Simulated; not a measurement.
# K4Se2, r2SCAN: a self-consistent calculation at fixed positions

Program: an electronic-structure code (development build), plane waves with its own PAW datasets. The cell is a known structure type with other elements put in, at an estimated volume, with no exact symmetry. It was generated, and needn't be a real material.

## Input

Lengths are in Å, energies in eV and positions fractional. Keys for the starting density, mixing and convergence are left out.

```yaml
crystal:
  lattice:
    - [2.709368, 4.73034025, -0.12333772]
    - [-3.10050439, 4.95616311, -0.05859575]
    - [-0.10632628, -0.17250742, 9.51232007]
  atoms:
    - { symbol: K, position: [0.995228, 0.997495, 0.986575] }
    - { symbol: K, position: [0.998272, 0.002619, 0.489103] }
    - { symbol: K, position: [0.67995, 0.662229, 0.247939] }
    - { symbol: K, position: [0.324992, 0.323363, 0.744441] }
    - { symbol: Se, position: [0.313451, 0.341919, 0.2438] }
    - { symbol: Se, position: [0.676772, 0.655884, 0.74988] }
kpoints:
  mp_grid: { grid: [4, 4, 2], shift: [0.5, 0.0, 0.5] }
magnetization:
  spin_polarized: false
scf:
  occupations: { method: gaussian, width: 0.0689 }
  lower_state_search: "off"
hamiltonian:
  pseudopotentials: { kind: paw }
  xc: r2scan
basis:
  ecutwfc: 500
```

## Result

- Free energy: -17132.6825 eV per cell, -2855.4471 eV per atom (its zero depends on the PAW datasets)
- Energy extrapolated to zero smearing: -17132.6825 eV per cell
- Valence electrons: 68
- k-points at the start of the run: 16
- Spin: not polarised

Electrons near each atom are the smooth valence density's integral over a sphere (radii in Å: K 1.40, Se 1.40). The spheres may overlap, only waves up to 11 Å⁻¹ are summed, and the values aren't ionic charges.

| Atom | Electrons |
|---|---|
| K 1 | 7.77 |
| K 2 | 7.77 |
| K 3 | 7.83 |
| K 4 | 7.83 |
| Se 5 | 14.92 |
| Se 6 | 14.92 |

Long-wave Fourier components of the smooth valence density, as the integral over the cell of the density times exp(-iG·r), in electrons:

| h k l | d, Å | Re | Im |
|---|---|---|---|
| 0 0 1 | 9.505 | 0.41 | 0.13 |
| 0 1 0 | 5.154 | -8.58 | -0.42 |
| 1 1 0 | 4.829 | -8.96 | -0.52 |
| 1 0 0 | 4.803 | -4.04 | 0.01 |
| 0 0 2 | 4.753 | -27.9 | 0.31 |
| 0 1 1 | 4.533 | -11.4 | 0.51 |
| 0 1 -1 | 4.528 | 11.0 | -0.43 |
| 1 1 -1 | 4.374 | -12.3 | -0.12 |
| 1 0 -1 | 4.356 | 12.6 | 0.74 |
| 1 1 1 | 4.240 | 11.7 | 1.14 |
| 1 0 1 | 4.220 | -12.7 | -0.90 |
| 0 1 2 | 3.496 | 28.9 | 2.80 |
| 0 1 -2 | 3.491 | 30.9 | -2.21 |
| 1 1 -2 | 3.454 | 29.3 | -1.63 |

This state isn't known to be the ground state.
